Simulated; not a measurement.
# CoHf, a composed functional: a self-consistent calculation at fixed positions

Program: an electronic-structure code (development build), plane waves with its own PAW datasets. The cell is a known structure type with other elements put in, at an estimated volume. It was generated, and needn't be a real material.

## Input

Lengths are in Å, energies in eV and positions fractional. Keys for the starting density, mixing and convergence are left out.

```yaml
crystal:
  lattice:
    - [3.124591, 0.0, 0.0]
    - [0.0, 3.124591, 0.0]
    - [0.0, 0.0, 3.124591]
  atoms:
    - { symbol: Co, position: [0.0, 0.0, 0.0] }
    - { symbol: Hf, position: [0.5, 0.5, 0.5] }
kpoints:
  mp_grid: { grid: [6, 6, 6], shift: [0.0, 0.0, 0.0] }
magnetization:
  spin_polarized: false
scf:
  occupations: { method: fermi_dirac }
  lower_state_search: "off"
hamiltonian:
  pseudopotentials: { kind: paw }
  xc: { exchange: { rpbe: 0.33, slater: 0.67 }, correlation: lda }
basis:
  ecutwfc: 420
```

## Result

- Free energy: -20684.9472 eV per cell, -10342.4736 eV per atom (its zero depends on the PAW datasets)
- Energy extrapolated to zero smearing: -20684.9217 eV per cell
- Valence electrons: 43
- k-points at the start of the run: 20
- Spin: not polarised

Electrons near each atom are the smooth valence density's integral over a sphere (radii in Å: Co 1.39, Hf 1.40). The spheres may overlap, only waves up to 11 Å⁻¹ are summed, and the values aren't ionic charges.

| Atom | Electrons |
|---|---|
| Co 1 | 16.96 |
| Hf 2 | 24.09 |

Long-wave Fourier components of the smooth valence density, as its integral over the cell times exp(-iG·r), in electrons:

| h k l | d, Å | Re | Im |
|---|---|---|---|
| 0 0 1 | 3.125 | -4.93 | 0.00 |
| 0 1 0 | 3.125 | -4.93 | 0.00 |
| 1 0 0 | 3.125 | -4.93 | 0.00 |
| 0 1 1 | 2.209 | 23.9 | 0.00 |
| 0 1 -1 | 2.209 | 23.9 | 0.00 |
| 1 0 1 | 2.209 | 23.9 | 0.00 |
| 1 0 -1 | 2.209 | 23.9 | 0.00 |
| 1 1 0 | 2.209 | 23.9 | 0.00 |
| 1 -1 0 | 2.209 | 23.9 | 0.00 |
| 1 1 1 | 1.804 | -2.04 | 0.00 |
| 1 1 -1 | 1.804 | -2.04 | 0.00 |
| 1 -1 1 | 1.804 | -2.04 | 0.00 |
| 1 -1 -1 | 1.804 | -2.04 | 0.00 |
| 0 0 2 | 1.562 | 15.9 | 0.00 |

This state isn't known to be the ground state.
